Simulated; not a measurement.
# Sr4Pd4Al2C, r2SCAN: a self-consistent calculation at fixed positions

Program: an electronic-structure code (development build), plane waves with its own PAW datasets. The cell is a crystal's, with a point defect. It was generated, and needn't be a real material.

## Input

Lengths are in Å, energies in eV and positions fractional. Keys for the starting density, mixing and convergence are left out.

```yaml
crystal:
  lattice:
    - [-5.590423, -0.135142, 3.010057]
    - [5.529638, -0.019785, 2.905311]
    - [0.055907, 7.861864, 2.757961]
  atoms:
    - { symbol: Sr, position: [0.307546, 0.644209, 0.097533] }
    - { symbol: Sr, position: [0.73635, 0.401832, 0.904858] }
    - { symbol: Sr, position: [0.393348, 0.5665, 0.59746] }
    - { symbol: Sr, position: [0.152001, 0.982016, 0.40547] }
    - { symbol: Pd, position: [0.753006, 0.076885, 0.247772] }
    - { symbol: Pd, position: [0.312715, 0.990835, 0.758308] }
    - { symbol: Pd, position: [0.822628, 0.001553, 0.741336] }
    - { symbol: Pd, position: [0.743924, 0.56511, 0.25414] }
    - { symbol: Al, position: [0.00332, 0.00238, 0.0002] }
    - { symbol: Al, position: [0.754652, 0.256143, 0.499406] }
    - { symbol: C, position: [0.925473, 0.546697, 0.527327] }
kpoints:
  mp_grid: { grid: [4, 4, 3], shift: [0.0, 0.5, 0.0] }
magnetization:
  spin_polarized: false
scf:
  occupations: { method: fermi_dirac }
  lower_state_search: "off"
hamiltonian:
  pseudopotentials: { kind: paw }
  xc: r2scan
basis:
  ecutwfc: 500
```

## Result

- Free energy: -43498.1689 eV per cell, -3954.3790 eV per atom (its zero depends on the PAW datasets)
- Energy extrapolated to zero smearing: -43498.0855 eV per cell
- Valence electrons: 122
- k-points at the start of the run: 24
- Spin: not polarised

Electrons near each atom are the smooth valence density's integral over a sphere (radii in Å: Sr 1.40, Pd 1.40, Al 1.40, C 1.06). The spheres may overlap, only waves up to 11 Å⁻¹ are summed, and the values aren't ionic charges.

| Atom | Electrons |
|---|---|
| Sr 1 | 8.00 |
| Sr 2 | 8.03 |
| Sr 3 | 8.01 |
| Sr 4 | 8.24 |
| Pd 5 | 17.29 |
| Pd 6 | 17.25 |
| Pd 7 | 17.29 |
| Pd 8 | 17.26 |
| Al 9 | 2.00 |
| Al 10 | 3.14 |
| C 11 | 3.84 |

Long-wave Fourier components of the smooth valence density, as its integral over the cell times exp(-iG·r), in electrons:

| h k l | d, Å | Re | Im |
|---|---|---|---|
| 0 0 1 | 7.930 | -4.05 | 0.64 |
| 1 -1 0 | 5.558 | -3.51 | -2.72 |
| 1 0 0 | 5.076 | 0.96 | 23.9 |
| 0 1 0 | 4.973 | 18.9 | 4.28 |
| 1 0 1 | 4.912 | 18.6 | 1.29 |
| 0 1 1 | 4.871 | -1.04 | 20.5 |
| 1 -1 -1 | 4.596 | -6.51 | 1.66 |
| 1 -1 1 | 4.508 | -6.25 | 1.12 |
| 0 0 2 | 3.965 | -41.8 | -0.92 |
| 1 0 -1 | 3.836 | -24.1 | 5.57 |
| 0 1 -1 | 3.766 | -4.67 | -21.8 |
| 0 1 2 | 3.636 | -21.9 | 10.7 |
| 1 0 2 | 3.630 | -4.44 | -20.3 |
| 1 -1 -2 | 3.260 | -21.0 | -2.05 |

This state isn't known to be the ground state.
